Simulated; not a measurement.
# PbCu2Na2O6, PBE: a self-consistent calculation at fixed positions

Program: an electronic-structure code (development build), plane waves with its own PAW datasets. The cell is a known structure type with other elements put in, then strained and with its atoms displaced. It was generated, and needn't be a real material.

## Input

Lengths are in Å, energies in eV and positions fractional. Keys for the starting density, mixing and convergence are left out.

```yaml
crystal:
  lattice:
    - [2.707256, 4.423839, -0.043892]
    - [2.767113, -4.463208, 0.020552]
    - [2.315791, 0.023885, -5.303494]
  atoms:
    - { symbol: Pb, position: [0.909211, 0.929709, 0.034933] }
    - { symbol: Cu, position: [0.545966, 0.278025, 0.005164] }
    - { symbol: Cu, position: [0.321016, 0.673836, 0.008919] }
    - { symbol: Na, position: [0.16385, 0.775337, 0.471307] }
    - { symbol: Na, position: [0.842716, 0.124635, 0.449164] }
    - { symbol: O, position: [0.361996, 0.028788, 0.791553] }
    - { symbol: O, position: [0.948435, 0.619488, 0.242981] }
    - { symbol: O, position: [0.635622, 0.985528, 0.216314] }
    - { symbol: O, position: [0.046153, 0.400486, 0.777946] }
    - { symbol: O, position: [0.70733, 0.717333, 0.837887] }
    - { symbol: O, position: [0.186843, 0.20563, 0.211865] }
kpoints:
  mp_grid: { grid: [4, 4, 4], shift: [0.5, 0.5, 0.5] }
magnetization:
  spin_polarized: false
scf:
  occupations: { method: fermi_dirac }
  lower_state_search: "off"
hamiltonian:
  pseudopotentials: { kind: paw }
  xc: pbe
basis:
  ecutwfc: 420
```

## Result

- Free energy: -31521.8831 eV per cell, -2865.6257 eV per atom (its zero depends on the PAW datasets)
- Energy extrapolated to zero smearing: -31521.7535 eV per cell
- Valence electrons: 106
- k-points at the start of the run: 32
- Spin: not polarised

Electrons near each atom are the smooth valence density's integral over a sphere (radii in Å: Pb 1.40, Cu 1.40, Na 1.40, O 0.95). The spheres may overlap, only waves up to 11 Å⁻¹ are summed, and the values aren't ionic charges.

| Atom | Electrons |
|---|---|
| Pb 1 | 13.37 |
| Cu 2 | 19.09 |
| Cu 3 | 19.01 |
| Na 4 | 8.86 |
| Na 5 | 9.24 |
| O 6 | 5.57 |
| O 7 | 5.72 |
| O 8 | 5.92 |
| O 9 | 5.47 |
| O 10 | 5.76 |
| O 11 | 5.73 |

Long-wave Fourier components of the smooth valence density, as its integral over the cell times exp(-iG·r), in electrons:

| h k l | d, Å | Re | Im |
|---|---|---|---|
| 0 0 1 | 5.293 | 37.4 | -8.67 |
| 1 -1 0 | 4.443 | -10.2 | 0.83 |
| 0 1 0 | 4.397 | 7.84 | 4.90 |
| 1 0 0 | 4.327 | -2.49 | -4.57 |
| 0 1 1 | 4.169 | -7.04 | -4.96 |
| 1 0 1 | 4.154 | -19.8 | -9.27 |
| 1 -1 1 | 3.428 | 7.65 | -3.93 |
| 1 -1 -1 | 3.378 | 3.77 | -3.02 |
| 0 1 -1 | 2.920 | -6.47 | 5.54 |
| 1 0 -1 | 2.884 | -23.6 | 1.15 |
| 1 0 2 | 2.733 | -14.6 | -3.30 |
| 1 1 1 | 2.729 | 16.5 | 7.88 |
| 0 1 2 | 2.724 | -2.14 | 4.46 |
| 0 0 2 | 2.647 | 23.3 | 3.93 |

This state isn't known to be the ground state.
